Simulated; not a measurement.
# Cs2Se6P2Zn2, r2SCAN with spin-orbit coupling: a self-consistent calculation at fixed positions

Program: an electronic-structure code (development build), plane waves with its own PAW datasets. The cell is a known structure type with other elements put in, at an estimated volume. It was generated, and needn't be a real material.

## Input

Lengths are in Å, energies in eV and positions fractional. Keys for the starting density, mixing and convergence are left out.

```yaml
crystal:
  lattice:
    - [4.098154, 0.0, 0.0]
    - [2.049077, -7.79127, 0.0]
    - [0.0, 0.0, -10.822782]
  atoms:
    - { symbol: Cs, position: [0.74084, 0.51832, 0.75] }
    - { symbol: Cs, position: [0.25916, 0.48168, 0.25] }
    - { symbol: Se, position: [0.05454, 0.89092, 0.75] }
    - { symbol: Se, position: [0.94546, 0.10908, 0.25] }
    - { symbol: P, position: [0.0, 0.0, 0.0] }
    - { symbol: P, position: [0.0, 0.0, 0.5] }
    - { symbol: Se, position: [0.38086, 0.23828, 0.94094] }
    - { symbol: Se, position: [0.61914, 0.76172, 0.44094] }
    - { symbol: Se, position: [0.61914, 0.76172, 0.05906] }
    - { symbol: Se, position: [0.38086, 0.23828, 0.55906] }
    - { symbol: Zn, position: [0.45975, 0.0805, 0.75] }
    - { symbol: Zn, position: [0.54025, 0.9195, 0.25] }
kpoints:
  mp_grid: { grid: [5, 3, 2], shift: [0.0, 0.5, 0.5] }
magnetization:
  noncollinear: true
  spin_orbit: true
scf:
  occupations: { method: fermi_dirac, width: 0.0133 }
hamiltonian:
  pseudopotentials: { kind: paw_fr }
  xc: r2scan
basis:
  ecutwfc: 500
```

## Result

- Free energy: -52366.3056 eV per cell, -4363.8588 eV per atom (its zero depends on the PAW datasets)
- Energy extrapolated to zero smearing: -52366.3056 eV per cell
- Valence electrons: 148
- k-points at the start of the run: 8
- Spin: spinor wavefunctions, with every site's spin moment under 0.01 μB

Electrons near each atom are the smooth valence density's integral over a sphere (radii in Å: Cs 1.40, Se 1.40, P 1.39, Zn 1.40). The spheres may overlap, only waves up to 11 Å⁻¹ are summed, and the values aren't ionic charges.

| Atom | Electrons |
|---|---|
| Cs 1 | 6.67 |
| Cs 2 | 6.67 |
| Se 3 | 14.97 |
| Se 4 | 14.97 |
| P 5 | 3.79 |
| P 6 | 3.79 |
| Se 7 | 14.95 |
| Se 8 | 14.95 |
| Se 9 | 14.95 |
| Se 10 | 14.95 |
| Zn 11 | 11.36 |
| Zn 12 | 11.36 |

Long-wave Fourier components of the smooth valence density, as its integral over the cell times exp(-iG·r), in electrons:

| h k l | d, Å | Re | Im |
|---|---|---|---|
| 0 1 0 | 7.791 | 41.0 | 0.00 |
| 0 1 1 | 6.323 | 11.6 | 0.00 |
| 0 1 -1 | 6.323 | -11.6 | 0.00 |
| 0 0 2 | 5.411 | -12.8 | 0.00 |
| 0 1 2 | 4.444 | -18.8 | 0.00 |
| 0 1 -2 | 4.444 | -18.8 | 0.00 |
| 1 0 0 | 3.963 | -27.2 | 0.00 |
| 1 1 0 | 3.963 | -27.2 | 0.00 |
| 0 2 0 | 3.896 | -21.1 | 0.00 |
| 1 0 1 | 3.722 | 16.6 | 0.00 |
| 1 0 -1 | 3.722 | -16.6 | 0.00 |
| 1 1 1 | 3.722 | -16.6 | 0.00 |
| 1 1 -1 | 3.722 | 16.6 | 0.00 |
| 0 2 1 | 3.665 | -3.69 | 0.00 |

This state isn't known to be the ground state.
